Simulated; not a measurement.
# YbTm2Si2, PBE +U: a self-consistent calculation at fixed positions

Program: an electronic-structure code (development build), plane waves with its own PAW datasets. The cell is a known structure type with other elements put in, at an estimated volume. It was generated, and needn't be a real material.

## Input

Lengths are in Å, energies in eV and positions fractional. Keys for the starting density, mixing and convergence are left out.

```yaml
crystal:
  lattice:
    - [0.0, 4.2734625, 0.0]
    - [4.2734625, 0.0, 0.0]
    - [2.13673175, 2.13673175, -5.62053199]
  atoms:
    - { symbol: Yb, position: [0.0, 0.0, 0.0] }
    - { symbol: Tm, position: [0.75, 0.25, 0.5] }
    - { symbol: Tm, position: [0.25, 0.75, 0.5] }
    - { symbol: Si, position: [0.375, 0.375, 0.25] }
    - { symbol: Si, position: [0.625, 0.625, 0.75] }
kpoints:
  mp_grid: { grid: [5, 5, 3], shift: [0.5, 0.5, 0.5] }
magnetization:
  spin_polarized: false
scf:
  occupations: { method: fermi_dirac }
hamiltonian:
  pseudopotentials: { kind: paw }
  xc: pbe
  hubbard:
    projectors: all-electron-ortho-atomic
    sites:
      - { species: Tm, l: f, u_eff: 3.17 }
      - { species: Yb, l: f, u_eff: 6.56 }
basis:
  ecutwfc: 420
```

## Result

- Free energy: -40884.7452 eV per cell, -8176.9490 eV per atom (its zero depends on the PAW datasets)
- Energy extrapolated to zero smearing: -40884.6264 eV per cell
- Valence electrons: 78
- k-points at the start of the run: 24
- Spin: not polarised

Electrons near each atom are the smooth valence density's integral over a sphere (radii in Å: Yb 1.40, Tm 1.40, Si 1.40). The spheres may overlap, only waves up to 11 Å⁻¹ are summed, and the values aren't ionic charges.

| Atom | Electrons |
|---|---|
| Yb 1 | 22.08 |
| Tm 2 | 21.45 |
| Tm 3 | 21.45 |
| Si 4 | 3.66 |
| Si 5 | 3.66 |

Eigenvalues of the Hubbard occupation matrices (for one spin):

- Yb 1 4f: 0.99 0.99 0.99 0.99 0.99 0.99 0.99
- Tm 2 4f: 0.42 0.98 0.98 0.98 0.99 0.99 0.99
- Tm 3 4f: 0.42 0.98 0.98 0.98 0.99 0.99 0.99

Long-wave Fourier components of the smooth valence density, as its integral over the cell times exp(-iG·r), in electrons:

| h k l | d, Å | Re | Im |
|---|---|---|---|
| 0 0 1 | 5.620 | -19.4 | 0.00 |
| 0 1 1 | 3.994 | 16.1 | 0.00 |
| 1 0 1 | 3.994 | 16.1 | 0.00 |
| 0 1 0 | 3.994 | 16.1 | 0.00 |
| 1 0 0 | 3.994 | 16.1 | 0.00 |
| 1 1 1 | 3.022 | -12.8 | 0.00 |
| 1 -1 0 | 3.022 | -12.8 | 0.00 |
| 0 1 2 | 2.817 | 17.3 | 0.00 |
| 0 1 -1 | 2.817 | 17.3 | 0.00 |
| 1 0 2 | 2.817 | 17.3 | 0.00 |
| 1 0 -1 | 2.817 | 17.3 | 0.00 |
| 0 0 2 | 2.810 | 44.3 | 0.00 |
| 1 1 0 | 2.662 | 44.5 | 0.00 |
| 1 1 2 | 2.662 | 44.5 | 0.00 |

This state isn't known to be the ground state.
